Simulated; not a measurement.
# Pt4Tb2, PBE: a self-consistent calculation at fixed positions

Program: an electronic-structure code (development build), plane waves with its own PAW datasets. The cell is a known structure type with other elements put in, then strained and with its atoms displaced. It was generated, and needn't be a real material.

## Input

Lengths are in Å, energies in eV and positions fractional. Keys for the starting density, mixing and convergence are left out.

```yaml
crystal:
  lattice:
    - [-0.001911, 3.863359, 3.891638]
    - [3.915059, -0.015929, 3.905656]
    - [3.890606, 3.852923, 0.008525]
  atoms:
    - { symbol: Pt, position: [0.622523, 0.636956, 0.607658] }
    - { symbol: Pt, position: [0.119891, 0.62365, 0.59811] }
    - { symbol: Pt, position: [0.614453, 0.634323, 0.115297] }
    - { symbol: Pt, position: [0.605774, 0.13827, 0.650826] }
    - { symbol: Tb, position: [0.004725, 0.970472, 0.016029] }
    - { symbol: Tb, position: [0.283328, 0.241548, 0.23803] }
kpoints:
  mp_grid: { grid: [4, 4, 4], shift: [0.0, 0.5, 0.0] }
magnetization:
  spin_polarized: false
scf:
  occupations: { method: fermi_dirac }
  lower_state_search: "off"
hamiltonian:
  pseudopotentials: { kind: paw }
  xc: pbe
basis:
  ecutwfc: 420
```

## Result

- Free energy: -69975.6237 eV per cell, -11662.6040 eV per atom (its zero depends on the PAW datasets)
- Energy extrapolated to zero smearing: -69974.7641 eV per cell
- Valence electrons: 110
- k-points at the start of the run: 32
- Spin: not polarised

Electrons near each atom are the smooth valence density's integral over a sphere (radii in Å: Pt 1.40, Tb 1.40). The spheres may overlap, only waves up to 11 Å⁻¹ are summed, and the values aren't ionic charges.

| Atom | Electrons |
|---|---|
| Pt 1 | 17.04 |
| Pt 2 | 17.03 |
| Pt 3 | 17.04 |
| Pt 4 | 17.02 |
| Tb 5 | 16.89 |
| Tb 6 | 16.89 |

Long-wave Fourier components of the smooth valence density, as the integral over the cell of the density times exp(-iG·r), in electrons:

| h k l | d, Å | Re | Im |
|---|---|---|---|
| 0 1 0 | 4.510 | -4.38 | 8.55 |
| 1 0 0 | 4.489 | -10.1 | 3.42 |
| 1 1 1 | 4.486 | -2.82 | -5.31 |
| 0 0 1 | 4.473 | -4.54 | 3.02 |
| 0 1 1 | 3.904 | 6.07 | -0.79 |
| 1 1 0 | 3.894 | -1.73 | 4.31 |
| 1 0 1 | 3.866 | -3.23 | -0.20 |
| 1 2 1 | 2.765 | 21.3 | 6.92 |
| 1 -1 0 | 2.756 | 21.1 | -5.28 |
| 1 0 -1 | 2.749 | 20.8 | 0.88 |
| 0 1 -1 | 2.746 | 20.9 | -0.19 |
| 2 1 1 | 2.742 | 21.3 | -4.59 |
| 1 1 2 | 2.738 | 20.6 | -2.57 |
| 0 2 1 | 2.360 | 19.4 | 22.3 |

This state isn't known to be the ground state. Spin polarisation was switched off, and a magnetic state may lie much lower.
